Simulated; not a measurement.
# Pd3Ca3Pb2Hg, r2SCAN: a self-consistent calculation at fixed positions

Program: an electronic-structure code (development build), plane waves with its own PAW datasets. The cell is a crystal's, with a point defect. It was generated, and needn't be a real material.

## Input

Lengths are in Å, energies in eV and positions fractional. Keys for the starting density, mixing and convergence are left out.

```yaml
crystal:
  lattice:
    - [7.974431, -0.000253, -0.017487]
    - [-3.987435, 6.915105, 0.01685]
    - [-0.008655, 0.004633, 3.933794]
  atoms:
    - { symbol: Pd, position: [0.368137, 0.664254, 0.938988] }
    - { symbol: Pd, position: [0.666747, 0.343837, 0.021017] }
    - { symbol: Ca, position: [0.578824, 0.015202, 0.464492] }
    - { symbol: Ca, position: [0.397257, 0.408805, 0.431304] }
    - { symbol: Ca, position: [0.003233, 0.59657, 0.503351] }
    - { symbol: Pb, position: [0.258659, 0.017368, 0.01631] }
    - { symbol: Pb, position: [0.791386, 0.748089, 0.020654] }
    - { symbol: Hg, position: [0.949248, 0.230789, 0.965078] }
    - { symbol: Pd, position: [0.962711, 0.966166, 0.534843] }
kpoints:
  mp_grid: { grid: [3, 3, 5], shift: [0.5, 0.5, 0.0] }
magnetization:
  spin_polarized: false
scf:
  occupations: { method: fermi_dirac }
  lower_state_search: "off"
hamiltonian:
  pseudopotentials: { kind: paw }
  xc: r2scan
basis:
  ecutwfc: 500
```

## Result

- Free energy: -64096.5509 eV per cell, -7121.8390 eV per atom (its zero depends on the PAW datasets)
- Energy extrapolated to zero smearing: -64096.4933 eV per cell
- Valence electrons: 132
- k-points at the start of the run: 23
- Spin: not polarised

Electrons near each atom are the smooth valence density's integral over a sphere (radii in Å: Pd 1.40, Ca 1.40, Pb 1.40, Hg 1.40). The spheres may overlap, only waves up to 11 Å⁻¹ are summed, and the values aren't ionic charges.

| Atom | Electrons |
|---|---|
| Pd 1 | 17.22 |
| Pd 2 | 17.30 |
| Ca 3 | 8.42 |
| Ca 4 | 8.43 |
| Ca 5 | 8.40 |
| Pb 6 | 12.12 |
| Pb 7 | 12.26 |
| Hg 8 | 18.62 |
| Pd 9 | 17.50 |

Long-wave Fourier components of the smooth valence density, as its integral over the cell times exp(-iG·r), in electrons:

| h k l | d, Å | Re | Im |
|---|---|---|---|
| 0 1 0 | 6.915 | 6.89 | -3.76 |
| 1 -1 0 | 6.908 | 6.80 | 2.88 |
| 1 0 0 | 6.908 | 10.5 | 10.0 |
| 1 -2 0 | 3.991 | 15.0 | -12.5 |
| 1 1 0 | 3.991 | 27.1 | -4.35 |
| 2 -1 0 | 3.987 | 21.2 | 6.25 |
| 0 0 1 | 3.934 | 27.2 | 3.27 |
| 0 2 0 | 3.458 | -2.26 | -0.81 |
| 2 -2 0 | 3.454 | -7.01 | -4.85 |
| 2 0 0 | 3.454 | 10.4 | 21.6 |
| 1 -1 -1 | 3.426 | -1.06 | 3.84 |
| 0 1 1 | 3.423 | -15.6 | -7.39 |
| 1 0 -1 | 3.422 | -11.3 | -2.51 |
| 0 1 -1 | 3.416 | -8.07 | -10.2 |

This state isn't known to be the ground state.
